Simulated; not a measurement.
# C4O8, PBE: a self-consistent calculation at fixed positions

Program: an electronic-structure code (development build), plane waves with its own PAW datasets. The cell is strained, with displaced atoms. It was generated, and needn't be a real material.

## Input

Lengths are in Å, energies in eV and positions fractional. Keys for the starting density, mixing and convergence are left out.

```yaml
crystal:
  lattice:
    - [5.45836484, 0.03264329, 0.02036704]
    - [0.03264329, 5.50398642, -0.00767244]
    - [0.02036704, -0.00767244, 5.47204666]
  atoms:
    - { symbol: C, position: [0.00120079, 0.99974968, 0.00030872] }
    - { symbol: C, position: [0.497045, 0.99922592, 0.50039347] }
    - { symbol: C, position: [0.50083693, 0.49911052, 0.99872885] }
    - { symbol: C, position: [0.99968727, 0.49813391, 0.49851938] }
    - { symbol: O, position: [0.11398117, 0.1077462, 0.10443915] }
    - { symbol: O, position: [0.38951903, 0.89081834, 0.61161007] }
    - { symbol: O, position: [0.60543893, 0.39152137, 0.88990802] }
    - { symbol: O, position: [0.8926874, 0.6071014, 0.39209764] }
    - { symbol: O, position: [0.89011786, 0.88688278, 0.8897522] }
    - { symbol: O, position: [0.6026539, 0.10635221, 0.39079101] }
    - { symbol: O, position: [0.39001414, 0.60986035, 0.11042496] }
    - { symbol: O, position: [0.10635006, 0.39159324, 0.60799014] }
kpoints:
  mp_grid: { grid: [4, 3, 4], shift: [0.0, 0.5, 0.5] }
magnetization:
  spin_polarized: false
scf:
  occupations: { method: gaussian, width: 0.0965 }
  lower_state_search: "off"
hamiltonian:
  pseudopotentials: { kind: paw }
  xc: pbe
basis:
  ecutwfc: 420
```

## Result

- Free energy: -5528.5057 eV per cell, -460.7088 eV per atom (its zero depends on the PAW datasets)
- Energy extrapolated to zero smearing: -5528.5057 eV per cell
- Valence electrons: 64
- k-points at the start of the run: 24
- Spin: not polarised

Electrons near each atom are the smooth valence density's integral over a sphere (radii in Å: C 1.06, O 0.95). The spheres may overlap, only waves up to 11 Å⁻¹ are summed, and the values aren't ionic charges.

| Atom | Electrons |
|---|---|
| C 1 | 7.35 |
| C 2 | 7.60 |
| C 3 | 7.63 |
| C 4 | 7.72 |
| O 5 | 6.31 |
| O 6 | 6.32 |
| O 7 | 6.38 |
| O 8 | 6.36 |
| O 9 | 6.25 |
| O 10 | 6.35 |
| O 11 | 6.30 |
| O 12 | 6.36 |

Long-wave Fourier components of the smooth valence density, as its integral over the cell times exp(-iG·r), in electrons:

| h k l | d, Å | Re | Im |
|---|---|---|---|
| 0 1 0 | 5.504 | -0.07 | 0.22 |
| 0 0 1 | 5.472 | 0.02 | 0.22 |
| 1 0 0 | 5.458 | -0.20 | -0.49 |
| 1 1 0 | 3.899 | -0.52 | -0.14 |
| 0 1 -1 | 3.886 | 0.13 | -0.01 |
| 1 0 1 | 3.879 | -0.29 | 0.04 |
| 0 1 1 | 3.875 | 0.12 | 0.15 |
| 1 -1 0 | 3.853 | -0.17 | -0.46 |
| 1 0 -1 | 3.850 | 0.02 | -0.24 |
| 1 1 1 | 3.180 | 25.9 | 0.31 |
| 1 1 -1 | 3.170 | 25.7 | -0.09 |
| 1 -1 1 | 3.161 | 26.0 | 0.10 |
| 1 -1 -1 | 3.139 | 25.8 | -0.32 |
| 0 2 0 | 2.752 | 14.4 | 0.17 |

This state isn't known to be the ground state.
